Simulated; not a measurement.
# Ni8B4, r2SCAN +U: a self-consistent calculation at fixed positions

Program: an electronic-structure code (development build), plane waves with its own PAW datasets. The cell is a known structure type with other elements put in, then strained and with its atoms displaced. It was generated, and needn't be a real material.

## Input

Lengths are in Å, energies in eV and positions fractional. Keys for the starting density, mixing and convergence are left out.

```yaml
crystal:
  lattice:
    - [4.718599, -0.148723, -0.047981]
    - [-0.110018, 3.304827, -0.076808]
    - [-0.068138, -0.147449, 6.479195]
  atoms:
    - { symbol: Ni, position: [0.184018, 0.210991, 0.05304] }
    - { symbol: Ni, position: [0.31307, 0.73894, 0.563674] }
    - { symbol: Ni, position: [0.659659, 0.260827, 0.449666] }
    - { symbol: Ni, position: [0.814568, 0.749304, 0.93249] }
    - { symbol: Ni, position: [0.052696, 0.267388, 0.7361] }
    - { symbol: Ni, position: [0.428011, 0.770098, 0.208485] }
    - { symbol: Ni, position: [0.531801, 0.236527, 0.783923] }
    - { symbol: Ni, position: [0.977618, 0.72838, 0.280107] }
    - { symbol: B, position: [0.20372, 0.217734, 0.381661] }
    - { symbol: B, position: [0.29578, 0.763583, 0.902759] }
    - { symbol: B, position: [0.739623, 0.252995, 0.107212] }
    - { symbol: B, position: [0.818273, 0.689223, 0.60433] }
kpoints:
  mp_grid: { grid: [4, 6, 3], shift: [0.0, 0.0, 0.5] }
magnetization:
  spin_polarized: false
scf:
  occupations: { method: gaussian, width: 0.125 }
  lower_state_search: "off"
hamiltonian:
  pseudopotentials: { kind: paw }
  xc: r2scan
  hubbard:
    projectors: all-electron-ortho-atomic
    sites: [{ species: Ni, l: d, u: 2.77, j: 0.42 }]
basis:
  ecutwfc: 500
```

## Result

- Free energy: -47378.5525 eV per cell, -3948.2127 eV per atom (its zero depends on the PAW datasets)
- Energy extrapolated to zero smearing: -47378.5315 eV per cell
- Valence electrons: 156
- k-points at the start of the run: 38
- Spin: not polarised

Electrons near each atom are the smooth valence density's integral over a sphere (radii in Å: Ni 1.38, B 1.15). The spheres may overlap, only waves up to 11 Å⁻¹ are summed, and the values aren't ionic charges.

| Atom | Electrons |
|---|---|
| Ni 1 | 18.98 |
| Ni 2 | 18.56 |
| Ni 3 | 18.57 |
| Ni 4 | 18.61 |
| Ni 5 | 18.63 |
| Ni 6 | 18.60 |
| Ni 7 | 18.57 |
| Ni 8 | 18.62 |
| B 9 | 3.03 |
| B 10 | 3.21 |
| B 11 | 2.88 |
| B 12 | 3.05 |

Eigenvalues of the Hubbard occupation matrices (for one spin):

- Ni 1 3d: 0.86 0.87 0.88 0.89 0.92
- Ni 2 3d: 0.85 0.87 0.88 0.91 0.92
- Ni 3 3d: 0.85 0.88 0.89 0.90 0.92
- Ni 4 3d: 0.85 0.86 0.89 0.90 0.92
- Ni 5 3d: 0.85 0.88 0.88 0.91 0.92
- Ni 6 3d: 0.86 0.86 0.89 0.89 0.93
- Ni 7 3d: 0.86 0.87 0.90 0.90 0.92
- Ni 8 3d: 0.84 0.87 0.89 0.91 0.91

Long-wave Fourier components of the smooth valence density, as the integral over the cell of the density times exp(-iG·r), in electrons:

| h k l | d, Å | Re | Im |
|---|---|---|---|
| 0 0 1 | 6.473 | 3.20 | 2.88 |
| 1 0 0 | 4.710 | -0.36 | -8.00 |
| 1 0 -1 | 3.851 | 15.3 | 0.43 |
| 1 0 1 | 3.768 | 8.79 | -1.96 |
| 0 1 0 | 3.297 | 0.79 | 0.25 |
| 0 0 2 | 3.236 | -9.10 | 1.66 |
| 0 1 -1 | 2.995 | -24.2 | 1.45 |
| 0 1 1 | 2.884 | 36.4 | -2.14 |
| 1 -1 0 | 2.788 | -5.64 | -7.58 |
| 1 0 -2 | 2.696 | 28.5 | 1.24 |
| 1 0 2 | 2.639 | -36.1 | 6.94 |
| 1 1 0 | 2.622 | -1.85 | -0.38 |
| 1 -1 1 | 2.585 | 32.6 | 6.60 |
| 1 -1 -1 | 2.537 | 40.4 | -3.69 |

This state isn't known to be the ground state. Spin polarisation was switched off, and a magnetic state may lie much lower.
